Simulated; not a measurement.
# Bi2Ir2, PBEsol with spin-orbit coupling: a self-consistent calculation at fixed positions

Program: an electronic-structure code (development build), plane waves with its own PAW datasets. The cell is a known structure type with other elements put in, at an estimated volume. It was generated, and needn't be a real material.

## Input

Lengths are in Å, energies in eV and positions fractional. Keys for the starting density, mixing and convergence are left out.

```yaml
crystal:
  lattice:
    - [4.688524, 0.0, 0.0]
    - [0.0, 4.688524, 0.0]
    - [0.0, 0.0, 4.46932]
  atoms:
    - { symbol: Bi, position: [0.0, 0.5, 0.393] }
    - { symbol: Bi, position: [0.5, 0.0, 0.607] }
    - { symbol: Ir, position: [0.0, 0.0, 0.0] }
    - { symbol: Ir, position: [0.5, 0.5, 0.0] }
kpoints:
  mp_grid: { grid: [4, 4, 4], shift: [0.0, 0.0, 0.0] }
magnetization:
  noncollinear: true
  spin_orbit: true
scf:
  occupations: { method: fermi_dirac }
hamiltonian:
  pseudopotentials: { kind: paw_fr }
  xc: pbesol
basis:
  ecutwfc: 420
```

## Result

- Free energy: -48223.0061 eV per cell, -12055.7515 eV per atom (its zero depends on the PAW datasets)
- Energy extrapolated to zero smearing: -48222.9595 eV per cell
- Valence electrons: 64
- k-points at the start of the run: 18
- Spin: spinor wavefunctions, with every site's spin moment under 0.01 μB

Electrons near each atom are the smooth valence density's integral over a sphere (radii in Å: Bi 1.40, Ir 1.40). The spheres may overlap, only waves up to 11 Å⁻¹ are summed, and the values aren't ionic charges.

| Atom | Electrons |
|---|---|
| Bi 1 | 12.81 |
| Bi 2 | 12.81 |
| Ir 3 | 15.60 |
| Ir 4 | 15.60 |

Long-wave Fourier components of the smooth valence density, as its integral over the cell times exp(-iG·r), in electrons:

| h k l | d, Å | Re | Im |
|---|---|---|---|
| 0 0 1 | 4.469 | 9.43 | 0.00 |
| 1 1 0 | 3.315 | 4.31 | 0.00 |
| 1 -1 0 | 3.315 | 4.31 | 0.00 |
| 0 1 1 | 3.235 | 0.00 | 10.6 |
| 0 1 -1 | 3.235 | 0.00 | -10.6 |
| 1 0 1 | 3.235 | 0.00 | -10.6 |
| 1 0 -1 | 3.235 | 0.00 | 10.6 |
| 1 1 1 | 2.663 | 28.1 | 0.00 |
| 1 1 -1 | 2.663 | 28.1 | 0.00 |
| 1 -1 1 | 2.663 | 28.1 | 0.00 |
| 1 -1 -1 | 2.663 | 28.1 | 0.00 |
| 0 2 0 | 2.344 | 26.3 | 0.00 |
| 2 0 0 | 2.344 | 26.3 | 0.00 |
| 0 0 2 | 2.235 | 16.0 | 0.00 |

This state isn't known to be the ground state.
